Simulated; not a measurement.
# Rb2Cl6V2, a composed functional: a self-consistent calculation at fixed positions

Program: an electronic-structure code (development build), plane waves with its own PAW datasets. The cell is strained, with displaced atoms. It was generated, and needn't be a real material.

## Input

Lengths are in Å, energies in eV and positions fractional. Keys for the starting density, mixing and convergence are left out.

```yaml
crystal:
  lattice:
    - [6.898605, -0.017557, -0.006602]
    - [-3.464507, 5.989177, 0.019238]
    - [-0.005604, 0.015621, 5.878986]
  atoms:
    - { symbol: Rb, position: [0.367759, 0.699884, 0.75237] }
    - { symbol: Rb, position: [0.64128, 0.31534, 0.250083] }
    - { symbol: Cl, position: [0.18373, 0.362317, 0.18842] }
    - { symbol: Cl, position: [0.850094, 0.217575, 0.766878] }
    - { symbol: Cl, position: [0.658844, 0.848733, 0.269656] }
    - { symbol: Cl, position: [0.823908, 0.654236, 0.767046] }
    - { symbol: Cl, position: [0.141625, 0.801465, 0.252827] }
    - { symbol: Cl, position: [0.376017, 0.207453, 0.729287] }
    - { symbol: V, position: [0.033371, 0.993878, 0.012134] }
    - { symbol: V, position: [0.021482, 0.020809, 0.471103] }
kpoints:
  mp_grid: { grid: [3, 3, 3], shift: [0.0, 0.5, 0.5] }
magnetization:
  spin_polarized: false
scf:
  occupations: { method: fermi_dirac }
  lower_state_search: "off"
hamiltonian:
  pseudopotentials: { kind: paw }
  xc: { exchange: r2scan, correlation: pbe }
basis:
  ecutwfc: 500
```

## Result

- Free energy: -18905.3134 eV per cell, -1890.5313 eV per atom (its zero depends on the PAW datasets)
- Energy extrapolated to zero smearing: -18905.1229 eV per cell
- Valence electrons: 86
- k-points at the start of the run: 14
- Spin: not polarised

Electrons near each atom are the smooth valence density's integral over a sphere (radii in Å: Rb 1.40, Cl 1.28, V 1.40). The spheres may overlap, only waves up to 11 Å⁻¹ are summed, and the values aren't ionic charges.

| Atom | Electrons |
|---|---|
| Rb 1 | 7.47 |
| Rb 2 | 7.47 |
| Cl 3 | 6.29 |
| Cl 4 | 6.24 |
| Cl 5 | 6.28 |
| Cl 6 | 6.26 |
| Cl 7 | 6.35 |
| Cl 8 | 6.26 |
| V 9 | 11.93 |
| V 10 | 11.81 |

Long-wave Fourier components of the smooth valence density, as its integral over the cell times exp(-iG·r), in electrons:

| h k l | d, Å | Re | Im |
|---|---|---|---|
| 1 -1 0 | 5.989 | 18.8 | -3.00 |
| 0 1 0 | 5.980 | 18.3 | -1.57 |
| 1 0 0 | 5.963 | 17.8 | -2.64 |
| 0 0 1 | 5.879 | 2.15 | -2.50 |
| 1 -1 -1 | 4.204 | 0.92 | 1.93 |
| 0 1 1 | 4.204 | -2.10 | -3.80 |
| 1 0 1 | 4.189 | 1.47 | -5.14 |
| 1 -1 1 | 4.186 | -0.86 | -3.19 |
| 1 0 -1 | 4.184 | 2.57 | 1.89 |
| 0 1 -1 | 4.181 | -1.50 | 4.32 |
| 1 -2 0 | 3.459 | 19.5 | -0.64 |
| 2 -1 0 | 3.449 | 18.4 | -6.03 |
| 1 1 0 | 3.444 | 18.5 | -1.96 |
| 2 -2 0 | 2.994 | 0.84 | -5.41 |

This state isn't known to be the ground state.
